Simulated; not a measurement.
# O4Ag2Ga2, HSE06: a self-consistent calculation at fixed positions

Program: an electronic-structure code (development build), plane waves with its own PAW datasets. The cell is strained, with displaced atoms. It was generated, and needn't be a real material.

## Input

Lengths are in Å, energies in eV and positions fractional. Keys for the starting density, mixing and convergence are left out.

```yaml
crystal:
  lattice:
    - [2.974981, -0.099978, -0.071711]
    - [-1.574074, 2.584444, 0.005752]
    - [-0.292684, -0.141872, 12.335147]
  atoms:
    - { symbol: O, position: [0.370446, 0.659875, 0.085478] }
    - { symbol: O, position: [0.667929, 0.337004, 0.580339] }
    - { symbol: O, position: [0.355018, 0.713478, 0.415909] }
    - { symbol: O, position: [0.686355, 0.336023, 0.931451] }
    - { symbol: Ag, position: [0.327994, 0.65046, 0.252046] }
    - { symbol: Ag, position: [0.658787, 0.352398, 0.74206] }
    - { symbol: Ga, position: [0.961212, 0.015658, 0.001789] }
    - { symbol: Ga, position: [0.998022, 0.986643, 0.500727] }
kpoints:
  mp_grid: { grid: [5, 5, 1], shift: [0, 0, 0] }
magnetization:
  spin_polarized: false
scf:
  occupations: { method: fermi_dirac }
hamiltonian:
  pseudopotentials: { kind: paw }
  xc: hse06
basis:
  ecutwfc: 420
```

## Result

The hybrid ran on the mesh above. Its free energy and density were then corrected to a 7×7×2 mesh, by adding the change that a PBE run showed between the two meshes.

- Free energy: -25022.4376 eV per cell, -3127.8047 eV per atom (its zero depends on the PAW datasets)
- Valence electrons: 88
- k-points at the start of the run: 13
- Spin: not polarised

Electrons near each atom are the smooth valence density's integral over a sphere (radii in Å: O 0.95, Ag 1.40, Ga 1.40). The spheres may overlap, only waves up to 11 Å⁻¹ are summed, and the values aren't ionic charges.

| Atom | Electrons |
|---|---|
| O 1 | 5.83 |
| O 2 | 5.84 |
| O 3 | 5.81 |
| O 4 | 5.83 |
| Ag 5 | 18.24 |
| Ag 6 | 18.14 |
| Ga 7 | 13.50 |
| Ga 8 | 13.09 |

Long-wave Fourier components of the smooth valence density, as the integral over the cell of the density times exp(-iG·r), in electrons:

| h k l | d, Å | Re | Im |
|---|---|---|---|
| 0 0 1 | 12.322 | -0.95 | -0.83 |
| 0 0 2 | 6.161 | 1.39 | -2.17 |
| 0 0 3 | 4.107 | 3.83 | -0.26 |
| 0 0 4 | 3.080 | 36.3 | 1.81 |
| 1 -1 0 | 2.640 | -0.74 | 2.02 |
| 1 -1 -1 | 2.597 | -26.7 | 3.74 |
| 1 -1 1 | 2.565 | 27.7 | 5.33 |
| 0 1 0 | 2.530 | -3.82 | 0.41 |
| 0 1 -1 | 2.490 | -24.7 | -1.23 |
| 1 0 0 | 2.486 | -3.50 | 2.69 |
| 0 1 1 | 2.465 | 23.1 | -2.23 |
| 0 0 5 | 2.464 | -2.51 | 1.28 |
| 1 0 -1 | 2.463 | 24.6 | 1.83 |
| 1 -1 -2 | 2.453 | 20.8 | 3.40 |

This state isn't known to be the ground state.
